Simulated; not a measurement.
# Bi2CrCl4, a composed functional: a self-consistent calculation at fixed positions

Program: an electronic-structure code (development build), plane waves with its own PAW datasets. The cell is a known structure type with other elements put in, at an estimated volume. It was generated, and needn't be a real material.

## Input

Lengths are in Å, energies in eV and positions fractional. Keys for the starting density, mixing and convergence are left out.

```yaml
crystal:
  lattice:
    - [0.0, 4.97846933, 0.0]
    - [4.97846933, 0.0, 0.0]
    - [2.48923416, 2.48923416, -7.63374962]
  atoms:
    - { symbol: Bi, position: [0.362, 0.362, 0.276] }
    - { symbol: Bi, position: [0.638, 0.638, 0.724] }
    - { symbol: Cr, position: [0.0, 0.0, 0.0] }
    - { symbol: Cl, position: [0.6544, 0.1544, 0.6912] }
    - { symbol: Cl, position: [0.1544, 0.6544, 0.6912] }
    - { symbol: Cl, position: [0.3456, 0.8456, 0.3088] }
    - { symbol: Cl, position: [0.8456, 0.3456, 0.3088] }
kpoints:
  mp_grid: { grid: [4, 4, 3], shift: [0.0, 0.0, 0.0] }
magnetization:
  spin_polarized: false
scf:
  occupations: { method: fermi_dirac }
  lower_state_search: "off"
hamiltonian:
  pseudopotentials: { kind: paw }
  xc: { exchange: r2scan, correlation: pbe }
basis:
  ecutwfc: 500
```

## Result

- Free energy: -32530.0339 eV per cell, -4647.1477 eV per atom (its zero depends on the PAW datasets)
- Energy extrapolated to zero smearing: -32529.8809 eV per cell
- Valence electrons: 72
- k-points at the start of the run: 17
- Spin: not polarised

Electrons near each atom are the smooth valence density's integral over a sphere (radii in Å: Bi 1.40, Cr 1.40, Cl 1.28). The spheres may overlap, only waves up to 11 Å⁻¹ are summed, and the values aren't ionic charges.

| Atom | Electrons |
|---|---|
| Bi 1 | 12.86 |
| Bi 2 | 12.86 |
| Cr 3 | 12.53 |
| Cl 4 | 6.38 |
| Cl 5 | 6.38 |
| Cl 6 | 6.38 |
| Cl 7 | 6.38 |

Long-wave Fourier components of the smooth valence density, as its integral over the cell times exp(-iG·r), in electrons:

| h k l | d, Å | Re | Im |
|---|---|---|---|
| 0 0 1 | 7.634 | -0.57 | 0.00 |
| 1 0 0 | 4.733 | -3.05 | 0.00 |
| 0 1 0 | 4.733 | -3.05 | 0.00 |
| 0 1 1 | 4.733 | -3.05 | 0.00 |
| 1 0 1 | 4.733 | -3.05 | 0.00 |
| 0 0 2 | 3.817 | -21.0 | 0.00 |
| 0 1 -1 | 3.559 | 25.9 | 0.00 |
| 1 0 -1 | 3.559 | 25.9 | 0.00 |
| 0 1 2 | 3.559 | 25.9 | 0.00 |
| 1 0 2 | 3.559 | 25.9 | 0.00 |
| 1 -1 0 | 3.520 | 11.6 | 0.00 |
| 1 1 1 | 3.520 | 11.6 | 0.00 |
| 1 -1 1 | 3.197 | 12.5 | 0.00 |
| 1 -1 -1 | 3.197 | 12.5 | 0.00 |

This state isn't known to be the ground state.
